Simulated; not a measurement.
# Sr2H2I2, PBE with spin-orbit coupling: a self-consistent calculation at fixed positions

Program: an electronic-structure code (development build), plane waves with its own PAW datasets. The cell is strained, with displaced atoms. It was generated, and needn't be a real material.

## Input

Lengths are in Å, energies in eV and positions fractional. Keys for the starting density, mixing and convergence are left out.

```yaml
crystal:
  lattice:
    - [4.357363, -0.022162, -0.001845]
    - [-0.022162, 4.423599, -0.009547]
    - [-0.003566, -0.018457, 8.500955]
  atoms:
    - { symbol: Sr, position: [0.980361, 0.494729, 0.203499] }
    - { symbol: Sr, position: [0.493955, 0.002304, 0.79428] }
    - { symbol: H, position: [0.025166, 0.987817, 0.012054] }
    - { symbol: H, position: [0.52278, 0.501957, 0.003737] }
    - { symbol: I, position: [0.964792, 0.500522, 0.702222] }
    - { symbol: I, position: [0.526061, 0.98194, 0.300108] }
kpoints:
  mp_grid: { grid: [4, 4, 2], shift: [0.5, 0.5, 0.0] }
magnetization:
  noncollinear: true
  spin_orbit: true
scf:
  occupations: { method: methfessel_paxton, width: 0.2177 }
hamiltonian:
  pseudopotentials: { kind: paw_fr }
  xc: pbe
basis:
  ecutwfc: 420
```

## Result

- Free energy: -22158.9639 eV per cell, -3693.1606 eV per atom (its zero depends on the PAW datasets)
- Energy extrapolated to zero smearing: -22158.9639 eV per cell
- Valence electrons: 56
- k-points at the start of the run: 16
- Spin: spinor wavefunctions, with every site's spin moment under 0.01 μB

Electrons near each atom are the smooth valence density's integral over a sphere (radii in Å: Sr 1.40, H 0.66, I 1.40). The spheres may overlap, only waves up to 11 Å⁻¹ are summed, and the values aren't ionic charges.

| Atom | Electrons |
|---|---|
| Sr 1 | 8.01 |
| Sr 2 | 7.99 |
| H 3 | 0.60 |
| H 4 | 0.60 |
| I 5 | 15.20 |
| I 6 | 15.20 |

Long-wave Fourier components of the smooth valence density, as its integral over the cell times exp(-iG·r), in electrons:

| h k l | d, Å | Re | Im |
|---|---|---|---|
| 0 0 1 | 8.501 | -2.49 | -0.02 |
| 0 1 0 | 4.423 | -0.09 | 1.31 |
| 1 0 0 | 4.357 | -0.19 | 5.57 |
| 0 0 2 | 4.250 | -29.7 | -0.03 |
| 0 1 -1 | 3.931 | -1.44 | 11.6 |
| 0 1 1 | 3.917 | 0.96 | -12.5 |
| 1 0 -1 | 3.879 | 0.03 | -12.8 |
| 1 0 1 | 3.876 | 0.53 | 10.2 |
| 1 -1 0 | 3.120 | -28.2 | -0.45 |
| 1 1 0 | 3.089 | -28.3 | -2.77 |
| 0 1 -2 | 3.071 | 0.87 | -17.7 |
| 0 1 2 | 3.058 | -0.56 | 16.2 |
| 1 0 -2 | 3.044 | -0.69 | 13.2 |
| 1 0 2 | 3.041 | 0.70 | -20.4 |

This state isn't known to be the ground state.
